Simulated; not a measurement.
# CoMn, PBE with spin-orbit coupling: a self-consistent calculation at fixed positions

Program: an electronic-structure code (development build), plane waves with its own PAW datasets. The cell is a known structure type with other elements put in, at an estimated volume. It was generated, and needn't be a real material.

## Input

Lengths are in Å, energies in eV and positions fractional. Keys for the starting density, mixing and convergence are left out.

```yaml
crystal:
  lattice:
    - [3.77670444, 1.88835222, 1.88835222]
    - [1.88835222, 3.77670444, 1.88835222]
    - [1.88835222, 1.88835222, 3.77670444]
  atoms:
    - { symbol: Co, position: [0.0, 0.0, 0.0], spin: 2.94, spin_axis: [0.0, 0.0, 1.0] }
    - { symbol: Mn, position: [0.5, 0.5, 0.5], spin: 4.41, spin_axis: [0.94414, 0.0, -0.32954] }
kpoints:
  mp_grid: { grid: [8, 8, 8], shift: [0.5, 0.5, 0.5] }
magnetization:
  noncollinear: true
  spin_orbit: true
scf:
  occupations: { method: fermi_dirac }
hamiltonian:
  pseudopotentials: { kind: paw_fr }
  xc: pbe
basis:
  ecutwfc: 420
```

## Result

The moments were held by a constraint that the input above leaves out: spin_locking {"lock_directions": true}.

- Free energy: -9024.6730 eV per cell, -4512.3365 eV per atom (its zero depends on the PAW datasets)
- Energy extrapolated to zero smearing: -9024.6098 eV per cell
- Valence electrons: 32
- k-points at the start of the run: 256
- Spin: spinor wavefunctions
- Total spin moment of the cell: about (2.8, 0.0, 0.4) μB

Electrons near each atom are the smooth valence density's integral over a sphere (radii in Å: Co 1.39, Mn 1.40). The spheres may overlap, only waves up to 11 Å⁻¹ are summed, and the values aren't ionic charges. The spin moments are the program's own, under a smooth weight round each atom that overlaps its neighbours', so an atom can show some of a neighbour's spin and they needn't add up to the total.

| Atom | Electrons | Spin moment (x, y, z), μB |
|---|---|---|
| Co 1 | 16.56 | 0.03, 0.00, 1.37 |
| Mn 2 | 14.47 | 2.63, 0.00, -0.92 |

Long-wave Fourier components of the smooth valence density, as its integral over the cell times exp(-iG·r), in electrons:

| h k l | d, Å | Re | Im |
|---|---|---|---|
| 1 1 1 | 4.361 | 2.16 | 0.00 |
| 0 1 0 | 2.277 | 2.14 | 0.00 |
| 0 0 1 | 2.277 | 2.14 | 0.00 |
| 1 0 0 | 2.277 | 2.14 | 0.00 |
| 0 1 1 | 2.180 | 18.3 | 0.00 |
| 1 0 1 | 2.180 | 18.3 | 0.00 |
| 1 1 0 | 2.180 | 18.3 | 0.00 |
| 2 2 2 | 2.180 | 18.3 | 0.00 |
| 1 2 1 | 1.888 | 16.1 | 0.00 |
| 1 1 2 | 1.888 | 16.1 | 0.00 |
| 2 1 1 | 1.888 | 16.1 | 0.00 |
| 1 2 2 | 1.733 | 1.92 | 0.00 |
| 2 2 1 | 1.733 | 1.92 | 0.00 |
| 2 1 2 | 1.733 | 1.92 | 0.00 |
